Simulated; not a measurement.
# Mn2Pd2F2, a composed functional: a self-consistent calculation at fixed positions

Program: an electronic-structure code (development build), plane waves with its own PAW datasets. The cell is disordered. It was generated, and needn't be a real material.

## Input

Lengths are in Å, energies in eV and positions fractional. Keys for the starting density, mixing and convergence are left out.

```yaml
crystal:
  lattice:
    - [4.465008, 0.019214, 0.261689]
    - [0.507188, 4.918762, -0.135718]
    - [-0.386555, -0.385878, 3.87526]
  atoms:
    - { symbol: Mn, position: [0.205414, 0.416041, 0.646014] }
    - { symbol: Mn, position: [0.751348, 0.264294, 0.187856] }
    - { symbol: Pd, position: [0.652217, 0.758478, 0.568371] }
    - { symbol: Pd, position: [0.27894, 0.964992, 0.082932] }
    - { symbol: F, position: [0.344926, 0.542351, 0.174932] }
    - { symbol: F, position: [0.0003, 0.035929, 0.625832] }
kpoints:
  mp_grid: { grid: [4, 4, 5], shift: [0.0, 0.5, 0.0] }
magnetization:
  spin_polarized: false
scf:
  occupations: { method: fermi_dirac, width: 0.0372 }
  lower_state_search: "off"
hamiltonian:
  pseudopotentials: { kind: paw }
  xc: { exchange: slater, correlation: lda }
basis:
  ecutwfc: 420
```

## Result

- Free energy: -22950.0658 eV per cell, -3825.0110 eV per atom (its zero depends on the PAW datasets)
- Energy extrapolated to zero smearing: -22950.0292 eV per cell
- Valence electrons: 80
- k-points at the start of the run: 40
- Spin: not polarised

Electrons near each atom are the smooth valence density's integral over a sphere (radii in Å: Mn 1.40, Pd 1.40, F 0.96). The spheres may overlap, only waves up to 11 Å⁻¹ are summed, and the values aren't ionic charges.

| Atom | Electrons |
|---|---|
| Mn 1 | 14.15 |
| Mn 2 | 14.10 |
| Pd 3 | 17.19 |
| Pd 4 | 17.27 |
| F 5 | 6.68 |
| F 6 | 6.66 |

Long-wave Fourier components of the smooth valence density, as its integral over the cell times exp(-iG·r), in electrons:

| h k l | d, Å | Re | Im |
|---|---|---|---|
| 0 1 0 | 4.876 | 3.40 | -0.58 |
| 1 0 0 | 4.446 | -4.81 | -7.00 |
| 0 0 1 | 3.876 | -4.79 | -3.71 |
| 1 1 0 | 3.463 | 2.38 | -10.7 |
| 0 1 -1 | 3.250 | 16.3 | -4.42 |
| 1 -1 0 | 3.133 | 3.81 | 12.1 |
| 1 0 -1 | 2.962 | -6.43 | -17.3 |
| 1 0 1 | 2.883 | 1.27 | -3.46 |
| 0 1 1 | 2.856 | 1.37 | -10.4 |
| 1 1 -1 | 2.744 | 20.3 | 12.2 |
| 1 -1 1 | 2.518 | -29.4 | -0.44 |
| 1 1 1 | 2.447 | 8.49 | -22.4 |
| 0 2 0 | 2.438 | 3.03 | 10.0 |
| 1 -1 -1 | 2.362 | -5.91 | -33.1 |

This state isn't known to be the ground state.
